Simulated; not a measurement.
# Li3As, PBE: a self-consistent calculation at fixed positions

Program: an electronic-structure code (development build), plane waves with its own PAW datasets. The cell is a known structure type with other elements put in, then strained and with its atoms displaced. It was generated, and needn't be a real material.

## Input

Lengths are in Å, energies in eV and positions fractional. Keys for the starting density, mixing and convergence are left out.

```yaml
crystal:
  lattice:
    - [-0.010814, 3.164701, 3.09286]
    - [3.139781, -0.034525, 3.116571]
    - [3.035783, 3.084414, 0.069474]
  atoms:
    - { symbol: Li, position: [0.225716, 0.258788, 0.240306] }
    - { symbol: Li, position: [0.699987, 0.784634, 0.785502] }
    - { symbol: As, position: [0.002681, 0.044846, 0.968806] }
    - { symbol: Li, position: [0.529176, 0.452825, 0.532837] }
kpoints:
  mp_grid: { grid: [5, 5, 5], shift: [0.5, 0.5, 0.5] }
magnetization:
  spin_polarized: false
scf:
  occupations: { method: fermi_dirac }
  lower_state_search: "off"
hamiltonian:
  pseudopotentials: { kind: paw }
  xc: pbe
basis:
  ecutwfc: 420
```

## Result

- Free energy: -5472.7854 eV per cell, -1368.1964 eV per atom (its zero depends on the PAW datasets)
- Energy extrapolated to zero smearing: -5472.7853 eV per cell
- Valence electrons: 24
- k-points at the start of the run: 63
- Spin: not polarised

Electrons near each atom are the smooth valence density's integral over a sphere (radii in Å: Li 1.40, As 1.40). The spheres may overlap, only waves up to 11 Å⁻¹ are summed, and the values aren't ionic charges.

| Atom | Electrons |
|---|---|
| Li 1 | 2.87 |
| Li 2 | 2.84 |
| As 3 | 14.11 |
| Li 4 | 2.61 |

Long-wave Fourier components of the smooth valence density, as its integral over the cell times exp(-iG·r), in electrons:

| h k l | d, Å | Re | Im |
|---|---|---|---|
| 0 1 0 | 3.643 | 9.35 | -3.84 |
| 1 0 0 | 3.604 | 9.04 | 0.10 |
| 1 1 1 | 3.591 | 8.67 | -0.99 |
| 0 0 1 | 3.483 | 9.51 | 2.54 |
| 1 0 1 | 3.140 | 8.20 | 0.55 |
| 0 1 1 | 3.091 | 8.50 | 0.09 |
| 1 1 0 | 3.069 | 7.86 | -3.17 |
| 1 -1 0 | 2.245 | 11.9 | 2.46 |
| 2 1 1 | 2.212 | 12.3 | -0.59 |
| 1 2 1 | 2.212 | 11.8 | -2.97 |
| 0 1 -1 | 2.178 | 11.3 | -2.95 |
| 1 1 2 | 2.163 | 12.0 | 0.05 |
| 1 0 -1 | 2.145 | 11.8 | -0.63 |
| 2 0 1 | 1.909 | 5.45 | 1.89 |

This state isn't known to be the ground state.
